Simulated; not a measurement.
# Se4Na4Cu4, PBE: a self-consistent calculation at fixed positions

Program: an electronic-structure code (development build), plane waves with its own PAW datasets. The cell is strained, with displaced atoms. It was generated, and needn't be a real material.

## Input

Lengths are in Å, energies in eV and positions fractional. Keys for the starting density, mixing and convergence are left out.

```yaml
crystal:
  lattice:
    - [8.245369, -0.069467, 0.001437]
    - [-0.034734, 4.098515, -0.002226]
    - [0.001195, -0.003703, 7.209911]
  atoms:
    - { symbol: Se, position: [0.152071, 0.237608, 0.718387] }
    - { symbol: Se, position: [0.62028, 0.242337, 0.722691] }
    - { symbol: Se, position: [0.368013, 0.746256, 0.276747] }
    - { symbol: Se, position: [0.877972, 0.708593, 0.271388] }
    - { symbol: Na, position: [0.117109, 0.261633, 0.159741] }
    - { symbol: Na, position: [0.635179, 0.248383, 0.151234] }
    - { symbol: Na, position: [0.380262, 0.772473, 0.843991] }
    - { symbol: Na, position: [0.864873, 0.723736, 0.860032] }
    - { symbol: Cu, position: [0.365868, 0.279034, 0.501141] }
    - { symbol: Cu, position: [0.880402, 0.262129, 0.497589] }
    - { symbol: Cu, position: [0.130721, 0.753375, 0.497693] }
    - { symbol: Cu, position: [0.614732, 0.772522, 0.502632] }
kpoints:
  mp_grid: { grid: [3, 5, 3], shift: [0.5, 0.0, 0.5] }
magnetization:
  spin_polarized: false
scf:
  occupations: { method: fermi_dirac }
  lower_state_search: "off"
hamiltonian:
  pseudopotentials: { kind: paw }
  xc: pbe
basis:
  ecutwfc: 420
```

## Result

- Free energy: -54329.3345 eV per cell, -4527.4445 eV per atom (its zero depends on the PAW datasets)
- Energy extrapolated to zero smearing: -54329.3302 eV per cell
- Valence electrons: 176
- k-points at the start of the run: 23
- Spin: not polarised

Electrons near each atom are the smooth valence density's integral over a sphere (radii in Å: Se 1.40, Na 1.40, Cu 1.40). The spheres may overlap, only waves up to 11 Å⁻¹ are summed, and the values aren't ionic charges.

| Atom | Electrons |
|---|---|
| Se 1 | 15.09 |
| Se 2 | 15.09 |
| Se 3 | 15.11 |
| Se 4 | 15.07 |
| Na 5 | 8.31 |
| Na 6 | 8.28 |
| Na 7 | 8.32 |
| Na 8 | 8.24 |
| Cu 9 | 18.50 |
| Cu 10 | 18.31 |
| Cu 11 | 18.42 |
| Cu 12 | 18.34 |

Long-wave Fourier components of the smooth valence density, as the integral over the cell of the density times exp(-iG·r), in electrons:

| h k l | d, Å | Re | Im |
|---|---|---|---|
| 1 0 0 | 8.245 | -1.60 | -3.89 |
| 0 0 1 | 7.210 | -62.8 | -0.75 |
| 1 0 1 | 5.428 | 2.05 | -0.17 |
| 1 0 -1 | 5.426 | -0.70 | 9.72 |
| 2 0 0 | 4.122 | -4.71 | 0.76 |
| 0 1 0 | 4.098 | -4.21 | -0.38 |
| 1 -1 0 | 3.695 | -4.12 | 0.14 |
| 1 1 0 | 3.645 | -4.56 | -2.11 |
| 0 0 2 | 3.605 | 7.19 | -0.99 |
| 2 0 1 | 3.579 | 24.2 | -1.60 |
| 2 0 -1 | 3.578 | -23.9 | 4.00 |
| 0 1 -1 | 3.564 | -22.8 | -4.06 |
| 0 1 1 | 3.561 | 25.2 | 6.36 |
| 1 0 2 | 3.303 | 1.26 | 1.10 |

This state isn't known to be the ground state.
